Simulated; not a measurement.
# Br2N2C14H8, revPBE: a self-consistent calculation at fixed positions

Program: an electronic-structure code (development build), plane waves with its own PAW datasets. The cell is strained, with displaced atoms. It was generated, and needn't be a real material.

## Input

Lengths are in Å, energies in eV and positions fractional. Keys for the starting density, mixing and convergence are left out.

```yaml
crystal:
  lattice:
    - [4.860524, 4.403608, -0.035645]
    - [4.693176, -4.277147, 4.170716]
    - [4.810587, -4.287988, -4.265606]
  atoms:
    - { symbol: Br, position: [0.271782, 0.63119, 0.622425] }
    - { symbol: Br, position: [0.246903, 0.129451, 0.124259] }
    - { symbol: "N", position: [0.580848, 0.688015, 0.876092] }
    - { symbol: "N", position: [0.594406, 0.196687, 0.394282] }
    - { symbol: C, position: [0.086252, 0.632344, 0.441894] }
    - { symbol: C, position: [0.080649, 0.134435, 0.943015] }
    - { symbol: C, position: [0.156334, 0.586002, 0.292377] }
    - { symbol: C, position: [0.177691, 0.069942, 0.795196] }
    - { symbol: C, position: [0.88972, 0.72282, 0.436493] }
    - { symbol: C, position: [0.863036, 0.220111, 0.938914] }
    - { symbol: H, position: [0.311538, 0.514837, 0.312175] }
    - { symbol: H, position: [0.306844, 0.01015, 0.801754] }
    - { symbol: H, position: [0.829874, 0.767721, 0.548728] }
    - { symbol: H, position: [0.821448, 0.275302, 0.050412] }
    - { symbol: C, position: [0.032019, 0.59913, 0.156794] }
    - { symbol: C, position: [0.039354, 0.085519, 0.650978] }
    - { symbol: C, position: [0.754886, 0.748265, 0.290671] }
    - { symbol: C, position: [0.74259, 0.241194, 0.801305] }
    - { symbol: H, position: [0.088164, 0.556595, 0.0304] }
    - { symbol: H, position: [0.075181, 0.053637, 0.557497] }
    - { symbol: H, position: [0.580541, 0.784661, 0.294808] }
    - { symbol: H, position: [0.601178, 0.297911, 0.779838] }
    - { symbol: C, position: [0.834956, 0.684041, 0.159551] }
    - { symbol: C, position: [0.821799, 0.186771, 0.654929] }
    - { symbol: C, position: [0.701896, 0.701459, 0.992401] }
    - { symbol: C, position: [0.700108, 0.199281, 0.513774] }
kpoints:
  mp_grid: { grid: [3, 3, 3], shift: [0.5, 0.0, 0.5] }
magnetization:
  spin_polarized: false
scf:
  occupations: { method: fermi_dirac }
  lower_state_search: "off"
hamiltonian:
  pseudopotentials: { kind: paw }
  xc: revpbe
basis:
  ecutwfc: 420
```

## Result

- Free energy: -9992.6830 eV per cell, -384.3340 eV per atom (its zero depends on the PAW datasets)
- Energy extrapolated to zero smearing: -9992.6830 eV per cell
- Valence electrons: 88
- k-points at the start of the run: 14
- Spin: not polarised

Electrons near each atom are the smooth valence density's integral over a sphere (radii in Å: Br 1.40, N 1.02, C 1.06, H 0.66). The spheres may overlap, only waves up to 11 Å⁻¹ are summed, and the values aren't ionic charges.

| Atom | Electrons |
|---|---|
| Br 1 | 6.18 |
| Br 2 | 6.29 |
| N 3 | 4.93 |
| N 4 | 5.13 |
| C 5 | 4.53 |
| C 6 | 4.23 |
| C 7 | 4.81 |
| C 8 | 4.59 |
| C 9 | 4.59 |
| C 10 | 4.59 |
| H 11 | 0.85 |
| H 12 | 1.11 |
| H 13 | 0.88 |
| H 14 | 0.85 |
| C 15 | 4.67 |
| C 16 | 4.54 |
| C 17 | 4.64 |
| C 18 | 4.90 |
| H 19 | 0.78 |
| H 20 | 1.24 |
| H 21 | 0.79 |
| H 22 | 1.01 |
| C 23 | 4.71 |
| C 24 | 4.67 |
| C 25 | 4.27 |
| C 26 | 4.85 |

Long-wave Fourier components of the smooth valence density, as its integral over the cell times exp(-iG·r), in electrons:

| h k l | d, Å | Re | Im |
|---|---|---|---|
| 0 0 1 | 7.087 | -0.41 | 0.71 |
| 0 1 0 | 6.976 | 0.23 | 0.52 |
| 1 0 0 | 6.525 | 14.3 | 7.01 |
| 0 1 1 | 6.363 | 15.0 | 6.70 |
| 1 0 1 | 4.969 | 0.04 | -1.90 |
| 1 1 0 | 4.875 | 1.75 | 0.48 |
| 1 1 1 | 4.804 | 6.02 | 0.18 |
| 1 -1 0 | 4.663 | -0.62 | -0.88 |
| 1 0 -1 | 4.647 | 0.67 | 2.01 |
| 1 -1 -1 | 4.342 | 23.0 | -0.51 |
| 0 1 -1 | 4.218 | -10.0 | -10.5 |
| 0 1 2 | 3.816 | -0.48 | -2.16 |
| 0 2 1 | 3.764 | 0.41 | 0.59 |
| 1 -1 1 | 3.563 | 2.20 | 2.59 |

This state isn't known to be the ground state.
